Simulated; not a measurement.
# Pd5I2Al, r2SCAN0: a self-consistent calculation at fixed positions

Program: an electronic-structure code (development build), plane waves with its own PAW datasets. The cell is strained, with displaced atoms. It was generated, and needn't be a real material.

## Input

Lengths are in Å, energies in eV and positions fractional. Keys for the starting density, mixing and convergence are left out.

```yaml
crystal:
  lattice:
    - [-0.026886, 3.85446, -0.063072]
    - [3.975368, -0.026886, 0.051307]
    - [1.850411, 2.06601, -9.921469]
  atoms:
    - { symbol: Pd, position: [0.007136, 0.008766, 0.000359] }
    - { symbol: I, position: [0.188714, 0.203705, 0.633318] }
    - { symbol: I, position: [0.811353, 0.834272, 0.366212] }
    - { symbol: Pd, position: [0.593581, 0.075503, 0.821411] }
    - { symbol: Pd, position: [0.078916, 0.586849, 0.814682] }
    - { symbol: Pd, position: [0.425555, 0.916529, 0.184119] }
    - { symbol: Pd, position: [0.909911, 0.416104, 0.175605] }
    - { symbol: Al, position: [0.510646, 0.490894, 0.002086] }
kpoints:
  mp_grid: { grid: [3, 3, 1], shift: [0, 0, 0] }
magnetization:
  spin_polarized: false
scf:
  occupations: { method: fermi_dirac }
hamiltonian:
  pseudopotentials: { kind: paw }
  xc: r2scan0
basis:
  ecutwfc: 500
```

## Result

The hybrid ran on the mesh above. Its free energy and density were then corrected to a 5×5×2 mesh, by adding the change that an r2SCAN run showed between the two meshes.

- Free energy: -50523.2734 eV per cell, -6315.4092 eV per atom (its zero depends on the PAW datasets)
- Valence electrons: 127
- k-points at the start of the run: 5
- Spin: not polarised

Electrons near each atom are the smooth valence density's integral over a sphere (radii in Å: Pd 1.40, I 1.40, Al 1.40). The spheres may overlap, only waves up to 11 Å⁻¹ are summed, and the values aren't ionic charges.

| Atom | Electrons |
|---|---|
| Pd 1 | 17.63 |
| I 2 | 15.18 |
| I 3 | 15.17 |
| Pd 4 | 17.57 |
| Pd 5 | 17.55 |
| Pd 6 | 17.58 |
| Pd 7 | 17.57 |
| Al 8 | 2.25 |

Long-wave Fourier components of the smooth valence density, as its integral over the cell times exp(-iG·r), in electrons:

| h k l | d, Å | Re | Im |
|---|---|---|---|
| 0 0 1 | 9.909 | 27.4 | 0.09 |
| 0 0 2 | 4.955 | -25.3 | -0.62 |
| 0 1 0 | 3.916 | 22.8 | -1.18 |
| 0 1 1 | 3.878 | 22.0 | -2.34 |
| 1 0 1 | 3.804 | 23.2 | 2.66 |
| 1 0 0 | 3.760 | 21.4 | 1.72 |
| 0 1 -1 | 3.444 | -8.23 | 1.64 |
| 1 0 2 | 3.375 | -8.90 | -1.44 |
| 0 1 2 | 3.368 | -10.2 | 1.92 |
| 0 0 3 | 3.303 | -17.4 | -1.01 |
| 1 0 -1 | 3.284 | -8.44 | -0.57 |
| 0 1 -2 | 2.842 | 27.6 | -5.38 |
| 1 0 3 | 2.807 | 27.0 | -5.59 |
| 1 -1 0 | 2.785 | -13.9 | 3.20 |

This state isn't known to be the ground state.
